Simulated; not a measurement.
# Ag2Sn2Sr2, HSE06: a self-consistent calculation at fixed positions

Program: an electronic-structure code (development build), plane waves with its own PAW datasets. The cell is a known structure type with other elements put in, then strained and with its atoms displaced. It was generated, and needn't be a real material.

## Input

Lengths are in Å, energies in eV and positions fractional. Keys for the starting density, mixing and convergence are left out.

```yaml
crystal:
  lattice:
    - [4.502182, 0.041797, 0.010552]
    - [-2.214894, 4.182034, -0.065034]
    - [0.016548, -0.108212, 7.799839]
  atoms:
    - { symbol: Ag, position: [0.657481, 0.319531, 0.295137] }
    - { symbol: Ag, position: [0.312263, 0.633698, 0.795276] }
    - { symbol: Sn, position: [0.672798, 0.335194, 0.709849] }
    - { symbol: Sn, position: [0.347813, 0.663082, 0.221763] }
    - { symbol: Sr, position: [0.014989, 0.005029, 0.996271] }
    - { symbol: Sr, position: [0.991355, 0.986493, 0.503512] }
kpoints:
  mp_grid: { grid: [3, 3, 1], shift: [0, 0, 0] }
magnetization:
  spin_polarized: false
scf:
  occupations: { method: fermi_dirac }
hamiltonian:
  pseudopotentials: { kind: paw }
  xc: hse06
basis:
  ecutwfc: 420
```

## Result

The hybrid ran on the mesh above. Its free energy and density were then corrected to a 5×4×3 mesh, by adding the change that a PBE run showed between the two meshes.

- Free energy: -34339.9628 eV per cell, -5723.3271 eV per atom (its zero depends on the PAW datasets)
- Valence electrons: 86
- k-points at the start of the run: 5
- Spin: not polarised

Electrons near each atom are the smooth valence density's integral over a sphere (radii in Å: Ag 1.40, Sn 1.40, Sr 1.40). The spheres may overlap, only waves up to 11 Å⁻¹ are summed, and the values aren't ionic charges.

| Atom | Electrons |
|---|---|
| Ag 1 | 18.21 |
| Ag 2 | 18.23 |
| Sn 3 | 12.42 |
| Sn 4 | 12.38 |
| Sr 5 | 8.10 |
| Sr 6 | 8.13 |

Long-wave Fourier components of the smooth valence density, as its integral over the cell times exp(-iG·r), in electrons:

| h k l | d, Å | Re | Im |
|---|---|---|---|
| 0 0 1 | 7.797 | -0.93 | 0.19 |
| 0 1 0 | 4.201 | -14.6 | -2.20 |
| 1 0 0 | 3.998 | -12.2 | -0.89 |
| 1 -1 0 | 3.939 | -11.4 | 0.82 |
| 0 0 2 | 3.899 | -30.9 | 7.65 |
| 0 1 -1 | 3.743 | 6.10 | 12.5 |
| 0 1 1 | 3.656 | -7.39 | 6.53 |
| 1 0 -1 | 3.571 | -7.54 | -14.8 |
| 1 0 1 | 3.545 | 9.10 | -7.57 |
| 1 -1 1 | 3.541 | -6.65 | 10.6 |
| 1 -1 -1 | 3.491 | 8.44 | 9.75 |
| 0 1 -2 | 2.899 | 27.3 | 5.37 |
| 0 1 2 | 2.818 | 26.9 | -2.24 |
| 1 0 -2 | 2.804 | 23.4 | 3.35 |

This state isn't known to be the ground state.
